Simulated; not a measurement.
# Er3In, a composed functional +U: a self-consistent calculation at fixed positions

Program: an electronic-structure code (development build), plane waves with its own PAW datasets. The cell is a known structure type with other elements put in, at an estimated volume. It was generated, and needn't be a real material.

## Input

Lengths are in Å, energies in eV and positions fractional. Keys for the starting density, mixing and convergence are left out.

```yaml
crystal:
  lattice:
    - [4.747156, 0.0, 0.0]
    - [0.0, 4.747156, 0.0]
    - [0.0, 0.0, 4.747156]
  atoms:
    - { symbol: Er, position: [0.0, 0.5, 0.5] }
    - { symbol: Er, position: [0.5, 0.0, 0.5] }
    - { symbol: Er, position: [0.5, 0.5, 0.0] }
    - { symbol: In, position: [0.0, 0.0, 0.0] }
kpoints:
  mp_grid: { grid: [4, 4, 4], shift: [0.5, 0.5, 0.5] }
magnetization:
  spin_polarized: false
scf:
  occupations: { method: fermi_dirac }
hamiltonian:
  pseudopotentials: { kind: paw }
  xc: { exchange: slater, correlation: lda }
  hubbard:
    projectors: all-electron-ortho-atomic
    sites: [{ species: Er, l: f, u_eff: 3.73 }]
basis:
  ecutwfc: 420
```

## Result

- Free energy: -41038.7036 eV per cell, -10259.6759 eV per atom (its zero depends on the PAW datasets)
- Energy extrapolated to zero smearing: -41038.6196 eV per cell
- Valence electrons: 79
- k-points at the start of the run: 32 (the crystal's symmetry wasn't imposed)
- Spin: not polarised

Electrons near each atom are the smooth valence density's integral over a sphere (radii in Å: Er 1.40, In 1.40). The spheres may overlap, only waves up to 11 Å⁻¹ are summed, and the values aren't ionic charges.

| Atom | Electrons |
|---|---|
| Er 1 | 20.14 |
| Er 2 | 20.14 |
| Er 3 | 20.14 |
| In 4 | 11.60 |

Eigenvalues of the Hubbard occupation matrices (for one spin):

- Er 1 4f: 0.01 0.97 0.98 0.99 0.99 0.99 0.99
- Er 2 4f: 0.01 0.97 0.98 0.99 0.99 0.99 0.99
- Er 3 4f: 0.01 0.97 0.98 0.99 0.99 0.99 0.99

Long-wave Fourier components of the smooth valence density, as its integral over the cell times exp(-iG·r), in electrons:

| h k l | d, Å | Re | Im |
|---|---|---|---|
| 0 0 1 | 4.747 | -7.91 | 0.00 |
| 0 1 0 | 4.747 | -7.91 | 0.00 |
| 1 0 0 | 4.747 | -7.91 | 0.00 |
| 0 1 1 | 3.357 | -7.23 | 0.00 |
| 0 1 -1 | 3.357 | -7.23 | 0.00 |
| 1 0 1 | 3.357 | -7.23 | 0.00 |
| 1 0 -1 | 3.357 | -7.23 | 0.00 |
| 1 1 0 | 3.357 | -7.23 | 0.00 |
| 1 -1 0 | 3.357 | -7.23 | 0.00 |
| 1 1 1 | 2.741 | 48.0 | 0.00 |
| 1 1 -1 | 2.741 | 48.0 | 0.00 |
| 1 -1 1 | 2.741 | 48.0 | 0.00 |
| 1 -1 -1 | 2.741 | 48.0 | 0.00 |
| 0 0 2 | 2.374 | 42.8 | 0.00 |

This state isn't known to be the ground state.
